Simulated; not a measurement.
# Pd3Tl3Gd3, PBE: a self-consistent calculation at fixed positions

Program: an electronic-structure code (development build), plane waves with its own PAW datasets. The cell is a known structure type with other elements put in, at an estimated volume. It was generated, and needn't be a real material.

## Input

Lengths are in Å, energies in eV and positions fractional. Keys for the starting density, mixing and convergence are left out.

```yaml
crystal:
  lattice:
    - [7.73706294, 0.0, 0.0]
    - [-3.86853147, 6.70049675, 0.0]
    - [0.0, 0.0, 3.73824376]
  atoms:
    - { symbol: Pd, position: [0.0, 0.0, 0.5] }
    - { symbol: Pd, position: [0.3333, 0.6667, 0.0] }
    - { symbol: Pd, position: [0.6667, 0.3333, 0.0] }
    - { symbol: Tl, position: [0.245, 0.0, 0.0] }
    - { symbol: Tl, position: [0.755, 0.755, 0.0] }
    - { symbol: Tl, position: [0.0, 0.245, 0.0] }
    - { symbol: Gd, position: [0.585, 0.0, 0.5] }
    - { symbol: Gd, position: [0.415, 0.415, 0.5] }
    - { symbol: Gd, position: [0.0, 0.585, 0.5] }
kpoints:
  mp_grid: { grid: [3, 3, 5], shift: [0.0, 0.0, 0.5] }
magnetization:
  spin_polarized: true
scf:
  occupations: { method: cold, width: 0.0203 }
hamiltonian:
  pseudopotentials: { kind: paw }
  xc: pbe
basis:
  ecutwfc: 420
```

## Result

- Free energy: -83252.9515 eV per cell, -9250.3279 eV per atom (its zero depends on the PAW datasets)
- Energy extrapolated to zero smearing: -83252.9514 eV per cell
- Valence electrons: 147
- k-points at the start of the run: 23 (the crystal's symmetry wasn't imposed)
- Spin: collinear
- Total spin moment of the cell: about -7.4 μB

Electrons near each atom are the smooth valence density's integral over a sphere (radii in Å: Pd 1.40, Tl 1.40, Gd 1.40). The spheres may overlap, only waves up to 11 Å⁻¹ are summed, and the values aren't ionic charges. The spin moments are the program's own, from other spheres that don't overlap.

| Atom | Electrons | Spin moment, μB |
|---|---|---|
| Pd 1 | 17.59 | -0.01 |
| Pd 2 | 17.36 | 0.00 |
| Pd 3 | 17.36 | 0.00 |
| Tl 4 | 11.51 | 0.00 |
| Tl 5 | 11.51 | 0.00 |
| Tl 6 | 11.51 | -0.01 |
| Gd 7 | 15.74 | -6.98 |
| Gd 8 | 15.74 | -6.98 |
| Gd 9 | 15.75 | 6.94 |

Long-wave Fourier components of the smooth valence density, as its integral over the cell times exp(-iG·r), in electrons:

| h k l | d, Å | Re | Im |
|---|---|---|---|
| 0 1 0 | 6.700 | 0.61 | 0.01 |
| 1 0 0 | 6.700 | 0.62 | 0.00 |
| 1 -1 0 | 6.700 | 0.59 | -0.01 |
| 1 1 0 | 3.869 | 17.6 | 6.85 |
| 1 -2 0 | 3.869 | 17.6 | 6.85 |
| 2 -1 0 | 3.869 | 17.6 | -6.85 |
| 0 0 1 | 3.738 | 2.23 | 0.00 |
| 0 2 0 | 3.350 | 14.6 | -0.01 |
| 2 0 0 | 3.350 | 14.6 | 0.00 |
| 2 -2 0 | 3.350 | 14.6 | 0.01 |
| 0 1 1 | 3.265 | -8.86 | 0.00 |
| 0 1 -1 | 3.265 | -8.86 | 0.00 |
| 1 0 1 | 3.265 | -8.87 | 0.00 |
| 1 0 -1 | 3.265 | -8.87 | 0.00 |

This state isn't known to be the ground state.
